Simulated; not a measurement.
# Co4C2, a composed functional: a self-consistent calculation at fixed positions

Program: an electronic-structure code (development build), plane waves with its own PAW datasets. The cell is strained, with displaced atoms. It was generated, and needn't be a real material.

## Input

Lengths are in Å, energies in eV and positions fractional. Keys for the starting density, mixing and convergence are left out.

```yaml
crystal:
  lattice:
    - [2.81638, 0.009184, 0.020747]
    - [0.014097, 4.327663, 0.06201]
    - [0.031302, 0.060953, 4.19894]
  atoms:
    - { symbol: Co, position: [0.99532, 0.353104, 0.252966] }
    - { symbol: Co, position: [0.49865, 0.150276, 0.752717] }
    - { symbol: Co, position: [0.990154, 0.653362, 0.749042] }
    - { symbol: Co, position: [0.486297, 0.84509, 0.255753] }
    - { symbol: C, position: [0.013928, 0.002366, 0.994507] }
    - { symbol: C, position: [0.465648, 0.505923, 0.505288] }
kpoints:
  mp_grid: { grid: [6, 4, 4], shift: [0.5, 0.5, 0.0] }
magnetization:
  spin_polarized: false
scf:
  occupations: { method: fermi_dirac }
  lower_state_search: "off"
hamiltonian:
  pseudopotentials: { kind: paw }
  xc: { exchange: r2scan, correlation: pbe }
total_charge: 1
basis:
  ecutwfc: 500
```

## Result

- Free energy: -21044.2903 eV per cell, -3507.3817 eV per atom (its zero depends on the PAW datasets)
- Energy extrapolated to zero smearing: -21044.1750 eV per cell
- Valence electrons: 75
- k-points at the start of the run: 48
- Spin: not polarised

Electrons near each atom are the smooth valence density's integral over a sphere (radii in Å: Co 1.39, C 1.06). The spheres may overlap, only waves up to 11 Å⁻¹ are summed, and the values aren't ionic charges.

| Atom | Electrons |
|---|---|
| Co 1 | 17.61 |
| Co 2 | 17.84 |
| Co 3 | 17.76 |
| Co 4 | 17.78 |
| C 5 | 4.33 |
| C 6 | 4.43 |

Long-wave Fourier components of the smooth valence density, as its integral over the cell times exp(-iG·r), in electrons:

| h k l | d, Å | Re | Im |
|---|---|---|---|
| 0 1 0 | 4.326 | -0.36 | 0.66 |
| 0 0 1 | 4.197 | -0.64 | 0.21 |
| 0 1 1 | 3.057 | 5.01 | 0.17 |
| 0 1 -1 | 2.970 | 4.41 | -1.28 |
| 1 0 0 | 2.816 | 0.05 | -0.75 |
| 1 1 0 | 2.367 | -21.5 | -0.93 |
| 1 0 1 | 2.355 | 2.08 | 0.19 |
| 1 -1 0 | 2.353 | -22.2 | -0.94 |
| 1 0 -1 | 2.323 | 4.33 | 0.29 |
| 0 2 0 | 2.163 | -10.3 | -0.11 |
| 0 0 2 | 2.099 | -37.0 | 1.33 |
| 1 1 1 | 2.087 | -32.2 | -1.18 |
| 1 -1 -1 | 2.056 | -31.2 | -2.59 |
| 1 -1 1 | 2.050 | 31.7 | 0.69 |

This state isn't known to be the ground state.
